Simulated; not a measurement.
# Hf6In2O2Zr2Te2Ge2, PBE: a self-consistent calculation at fixed positions

Program: an electronic-structure code (development build), plane waves with its own PAW datasets. The cell is a stack of two films. It was generated, and needn't be a real material.

## Input

Lengths are in Å, energies in eV and positions fractional. Keys for the starting density, mixing and convergence are left out.

```yaml
crystal:
  lattice:
    - [4.126561, -0.104103, 0.045059]
    - [-0.104103, 4.263371, 0.065384]
    - [0.198227, 0.287645, 18.134523]
  atoms:
    - { symbol: Hf, position: [0.974377, 0.718103, 0.067439] }
    - { symbol: Hf, position: [0.97338, 0.765704, 0.369069] }
    - { symbol: Hf, position: [0.00265, 0.267122, 0.221326] }
    - { symbol: Hf, position: [0.97486, 0.229948, 0.502547] }
    - { symbol: Hf, position: [0.520156, 0.202582, 0.077301] }
    - { symbol: Hf, position: [0.456584, 0.203292, 0.368269] }
    - { symbol: In, position: [0.510258, 0.710938, 0.215086] }
    - { symbol: In, position: [0.49423, 0.757886, 0.516149] }
    - { symbol: O, position: [0.001092, 0.248432, 0.062794] }
    - { symbol: O, position: [0.005408, 0.254324, 0.365065] }
    - { symbol: Zr, position: [0.136365, 0.299509, 0.820622] }
    - { symbol: Zr, position: [0.606373, 0.86941, 0.642226] }
    - { symbol: Te, position: [0.106373, 0.375372, 0.956059] }
    - { symbol: Te, position: [0.594347, 0.829086, 0.876922] }
    - { symbol: Ge, position: [0.030546, 0.900946, 0.722284] }
    - { symbol: Ge, position: [0.587999, 0.353694, 0.728342] }
kpoints:
  mp_grid: { grid: [5, 4, 1], shift: [0.0, 0.5, 0.0] }
magnetization:
  spin_polarized: false
scf:
  occupations: { method: fermi_dirac }
  lower_state_search: "off"
hamiltonian:
  pseudopotentials: { kind: paw }
  xc: pbe
basis:
  ecutwfc: 420
```

## Result

- Free energy: -137571.1002 eV per cell, -8598.1938 eV per atom (its zero depends on the PAW datasets)
- Energy extrapolated to zero smearing: -137570.9251 eV per cell
- Valence electrons: 278
- k-points at the start of the run: 10
- Spin: not polarised

Electrons near each atom are the smooth valence density's integral over a sphere (radii in Å: Hf 1.40, In 1.40, O 0.95, Zr 1.40, Te 1.40, Ge 1.40). The spheres may overlap, only waves up to 11 Å⁻¹ are summed, and the values aren't ionic charges.

| Atom | Electrons |
|---|---|
| Hf 1 | 24.38 |
| Hf 2 | 24.28 |
| Hf 3 | 23.91 |
| Hf 4 | 23.92 |
| Hf 5 | 24.36 |
| Hf 6 | 24.52 |
| In 7 | 11.65 |
| In 8 | 11.88 |
| O 9 | 5.95 |
| O 10 | 5.89 |
| Zr 11 | 10.43 |
| Zr 12 | 10.50 |
| Te 13 | 14.63 |
| Te 14 | 14.14 |
| Ge 15 | 13.34 |
| Ge 16 | 13.25 |

Long-wave Fourier components of the smooth valence density, as its integral over the cell times exp(-iG·r), in electrons:

| h k l | d, Å | Re | Im |
|---|---|---|---|
| 0 0 1 | 18.124 | 1.61 | -40.6 |
| 0 0 2 | 9.062 | 10.5 | 7.25 |
| 0 0 3 | 6.042 | 10.5 | -49.1 |
| 0 0 4 | 4.531 | -2.13 | -17.3 |
| 0 1 0 | 4.258 | 11.2 | -33.0 |
| 0 1 1 | 4.175 | -35.0 | 4.45 |
| 1 0 0 | 4.122 | 31.8 | 8.74 |
| 0 1 -1 | 4.116 | 1.00 | -2.65 |
| 1 0 1 | 4.040 | -4.11 | -23.6 |
| 1 0 -1 | 3.999 | 3.15 | 14.8 |
| 0 1 2 | 3.902 | 1.43 | -1.12 |
| 0 1 -2 | 3.807 | -3.88 | -1.89 |
| 1 0 2 | 3.785 | 23.5 | 4.74 |
| 1 0 -2 | 3.720 | -4.58 | -5.47 |

This state isn't known to be the ground state.
